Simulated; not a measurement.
# KO2Cr, HSE06: a self-consistent calculation at fixed positions

Program: an electronic-structure code (development build), plane waves with its own PAW datasets. The cell is strained, with displaced atoms. It was generated, and needn't be a real material.

## Input

Lengths are in Å, energies in eV and positions fractional. Keys for the starting density, mixing and convergence are left out.

```yaml
crystal:
  lattice:
    - [3.091427, -0.002661, 0.003122]
    - [-1.548018, 2.680279, -0.001777]
    - [-1.540365, 0.893824, 6.055966]
  atoms:
    - { symbol: K, position: [0.980916, 0.977434, 0.011011] }
    - { symbol: O, position: [0.212592, 0.770116, 0.67905] }
    - { symbol: O, position: [0.766047, 0.211757, 0.31864] }
    - { symbol: Cr, position: [0.509848, 0.497012, 0.487274], spin: 3.0 }
kpoints:
  mp_grid: { grid: [4, 4, 2], shift: [0, 0, 0] }
magnetization:
  spin_polarized: true
scf:
  occupations: { method: methfessel_paxton, width: 0.0112 }
hamiltonian:
  pseudopotentials: { kind: paw }
  xc: hse06
basis:
  ecutwfc: 420
```

## Result

The hybrid ran on the mesh above. Its free energy and density were then corrected to a 7×7×3 mesh, by adding the change that a PBE run showed between the two meshes.

- Free energy: -6052.4797 eV per cell, -1513.1199 eV per atom (its zero depends on the PAW datasets)
- Valence electrons: 35
- k-points at the start of the run: 20
- Spin: collinear
- Total spin moment of the cell: about 3.0 μB

Electrons near each atom are the smooth valence density's integral over a sphere (radii in Å: K 1.40, O 0.95, Cr 1.40). The spheres may overlap, only waves up to 11 Å⁻¹ are summed, and the values aren't ionic charges. The spin moments are the program's own, from other spheres that don't overlap.

| Atom | Electrons | Spin moment, μB |
|---|---|---|
| K 1 | 7.97 | 0.00 |
| O 2 | 5.68 | -0.03 |
| O 3 | 5.75 | -0.01 |
| Cr 4 | 13.47 | 2.54 |

Long-wave Fourier components of the smooth valence density, as its integral over the cell times exp(-iG·r), in electrons:

| h k l | d, Å | Re | Im |
|---|---|---|---|
| 0 0 1 | 6.058 | -9.66 | -1.50 |
| 0 0 2 | 3.029 | 8.24 | 0.69 |
| 0 1 0 | 2.650 | -2.54 | 0.54 |
| 1 -1 -1 | 2.650 | -3.19 | 1.55 |
| 1 0 0 | 2.648 | -2.64 | 1.17 |
| 1 -1 0 | 2.571 | 4.98 | -0.84 |
| 0 1 1 | 2.570 | 4.74 | 0.63 |
| 1 0 -1 | 2.566 | 4.66 | -0.84 |
| 0 1 -1 | 2.308 | 17.2 | 0.62 |
| 1 0 1 | 2.307 | 17.3 | 0.78 |
| 1 -1 -2 | 2.306 | 17.4 | -1.40 |
| 1 -1 1 | 2.159 | 0.92 | -0.20 |
| 0 1 2 | 2.156 | 0.55 | -0.95 |
| 1 0 -2 | 2.153 | 0.59 | 2.66 |

This state isn't known to be the ground state. A hybrid can settle in a wrong state on a partly filled d or f shell, so these values are doubtful.
